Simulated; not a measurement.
# Te2Cd4Cl4N6, a composed functional: a self-consistent calculation at fixed positions

Program: an electronic-structure code (development build), plane waves with its own PAW datasets. The cell is a known structure type with other elements put in, at an estimated volume. It was generated, and needn't be a real material.

## Input

Lengths are in Å, energies in eV and positions fractional. Keys for the starting density, mixing and convergence are left out.

```yaml
crystal:
  lattice:
    - [6.423945, 0.0, 0.0]
    - [0.836381, 6.493011, 0.0]
    - [2.919058, 2.635704, 6.964181]
  atoms:
    - { symbol: Te, position: [0.22714, 0.23982, 0.75794] }
    - { symbol: Te, position: [0.77286, 0.76018, 0.24206] }
    - { symbol: Cd, position: [0.71739, 0.55894, 0.73304] }
    - { symbol: Cd, position: [0.28261, 0.44106, 0.26696] }
    - { symbol: Cd, position: [0.27495, 0.82169, 0.53835] }
    - { symbol: Cd, position: [0.72505, 0.17831, 0.46165] }
    - { symbol: Cl, position: [0.14839, 0.07679, 0.24609] }
    - { symbol: Cl, position: [0.85161, 0.92321, 0.75391] }
    - { symbol: Cl, position: [0.69513, 0.30414, 0.08531] }
    - { symbol: Cl, position: [0.30487, 0.69586, 0.91469] }
    - { symbol: "N", position: [0.5112, 0.3359, 0.7027] }
    - { symbol: "N", position: [0.4888, 0.6641, 0.2973] }
    - { symbol: "N", position: [0.3342, 0.1641, 0.5339] }
    - { symbol: "N", position: [0.6658, 0.8359, 0.4661] }
    - { symbol: "N", position: [0.0931, 0.5028, 0.6465] }
    - { symbol: "N", position: [0.9069, 0.4972, 0.3535] }
kpoints:
  mp_grid: { grid: [3, 3, 3], shift: [0.0, 0.5, 0.5] }
magnetization:
  spin_polarized: false
scf:
  occupations: { method: fermi_dirac, width: 0.0382 }
  lower_state_search: "off"
hamiltonian:
  pseudopotentials: { kind: paw }
  xc:
    exchange: { pbe: { weight: 1.0, kappa: 1.176, mu: 0.1132 } }
    correlation: lda
basis:
  ecutwfc: 420
```

## Result

- Free energy: -53362.5632 eV per cell, -3335.1602 eV per atom (its zero depends on the PAW datasets)
- Energy extrapolated to zero smearing: -53362.5207 eV per cell
- Valence electrons: 170
- k-points at the start of the run: 14
- Spin: not polarised

Electrons near each atom are the smooth valence density's integral over a sphere (radii in Å: Te 1.40, Cd 1.40, Cl 1.28, N 1.02). The spheres may overlap, only waves up to 11 Å⁻¹ are summed, and the values aren't ionic charges.

| Atom | Electrons |
|---|---|
| Te 1 | 14.94 |
| Te 2 | 14.94 |
| Cd 3 | 18.71 |
| Cd 4 | 18.71 |
| Cd 5 | 18.72 |
| Cd 6 | 18.72 |
| Cl 7 | 6.22 |
| Cl 8 | 6.22 |
| Cl 9 | 6.23 |
| Cl 10 | 6.23 |
| N 11 | 4.81 |
| N 12 | 4.81 |
| N 13 | 4.81 |
| N 14 | 4.81 |
| N 15 | 4.81 |
| N 16 | 4.81 |

Long-wave Fourier components of the smooth valence density, as its integral over the cell times exp(-iG·r), in electrons:

| h k l | d, Å | Re | Im |
|---|---|---|---|
| 0 0 1 | 6.964 | -44.6 | 0.00 |
| 0 1 0 | 6.073 | -18.6 | 0.00 |
| 1 0 0 | 5.981 | -12.0 | 0.00 |
| 0 1 1 | 5.680 | -7.85 | 0.00 |
| 1 0 1 | 5.588 | 7.05 | 0.00 |
| 1 1 1 | 4.826 | 14.5 | 0.00 |
| 1 -1 0 | 4.282 | 12.0 | 0.00 |
| 1 1 0 | 4.240 | -0.62 | 0.00 |
| 0 1 -1 | 3.938 | -13.8 | 0.00 |
| 1 0 -1 | 3.918 | 4.62 | 0.00 |
| 1 1 2 | 3.740 | 35.4 | 0.00 |
| 1 -1 -1 | 3.652 | -2.72 | 0.00 |
| 1 -1 1 | 3.643 | 44.2 | 0.00 |
| 0 1 2 | 3.625 | 40.4 | 0.00 |

This state isn't known to be the ground state.
